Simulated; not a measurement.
# SmGa3Mn4W2Sn2, PBE: a self-consistent calculation at fixed positions

Program: an electronic-structure code (development build), plane waves with its own PAW datasets. The cell is a stack of two films. It was generated, and needn't be a real material.

## Input

Lengths are in Å, energies in eV and positions fractional. Keys for the starting density, mixing and convergence are left out.

```yaml
crystal:
  lattice:
    - [4.499265, -0.00712, 0.007334]
    - [-0.010069, 6.368767, 0.018636]
    - [0.014265, 0.025631, 8.754333]
  atoms:
    - { symbol: Sm, position: [0.529863, 0.258458, 0.084117] }
    - { symbol: Ga, position: [0.545321, 0.720812, 0.088186] }
    - { symbol: Ga, position: [0.068174, 0.028283, 0.239854] }
    - { symbol: Ga, position: [0.080179, 0.521181, 0.247259] }
    - { symbol: Mn, position: [0.972181, 0.209331, 0.550237] }
    - { symbol: Mn, position: [0.51792, 0.714226, 0.799155] }
    - { symbol: Mn, position: [0.928366, 0.707296, 0.523346] }
    - { symbol: Mn, position: [0.439628, 0.197101, 0.780939] }
    - { symbol: W, position: [0.474683, 0.941584, 0.523669] }
    - { symbol: W, position: [0.998066, 0.480789, 0.79649] }
    - { symbol: Sn, position: [0.493632, 0.462054, 0.514289] }
    - { symbol: Sn, position: [0.965688, 0.94823, 0.795434] }
kpoints:
  mp_grid: { grid: [4, 3, 2], shift: [0.5, 0.0, 0.5] }
magnetization:
  spin_polarized: false
scf:
  occupations: { method: fermi_dirac }
  lower_state_search: "off"
hamiltonian:
  pseudopotentials: { kind: paw }
  xc: pbe
basis:
  ecutwfc: 420
```

## Result

- Free energy: -67996.1733 eV per cell, -5666.3478 eV per atom (its zero depends on the PAW datasets)
- Energy extrapolated to zero smearing: -67995.5934 eV per cell
- Valence electrons: 171
- k-points at the start of the run: 12
- Spin: not polarised

Electrons near each atom are the smooth valence density's integral over a sphere (radii in Å: Sm 1.40, Ga 1.40, Mn 1.40, W 1.40, Sn 1.40). The spheres may overlap, only waves up to 11 Å⁻¹ are summed, and the values aren't ionic charges.

| Atom | Electrons |
|---|---|
| Sm 1 | 13.74 |
| Ga 2 | 11.81 |
| Ga 3 | 11.80 |
| Ga 4 | 11.83 |
| Mn 5 | 14.37 |
| Mn 6 | 14.56 |
| Mn 7 | 14.52 |
| Mn 8 | 14.46 |
| W 9 | 12.09 |
| W 10 | 12.09 |
| Sn 11 | 12.31 |
| Sn 12 | 12.37 |

Long-wave Fourier components of the smooth valence density, as its integral over the cell times exp(-iG·r), in electrons:

| h k l | d, Å | Re | Im |
|---|---|---|---|
| 0 0 1 | 8.754 | -14.8 | 23.5 |
| 0 1 0 | 6.369 | -2.70 | 1.76 |
| 0 1 1 | 5.164 | -2.37 | 2.71 |
| 0 1 -1 | 5.136 | 0.51 | -4.88 |
| 1 0 0 | 4.499 | -3.18 | 0.29 |
| 0 0 2 | 4.377 | -7.87 | -14.0 |
| 1 0 1 | 4.007 | -27.1 | -10.2 |
| 1 0 -1 | 3.996 | -13.1 | 7.48 |
| 1 -1 0 | 3.680 | 12.4 | -0.70 |
| 1 1 0 | 3.669 | -6.72 | -2.48 |
| 0 1 2 | 3.617 | -10.9 | 1.10 |
| 0 1 -2 | 3.597 | 2.25 | 2.01 |
| 1 -1 -1 | 3.393 | 0.90 | -2.59 |
| 1 -1 1 | 3.392 | 0.73 | 3.29 |

This state isn't known to be the ground state.
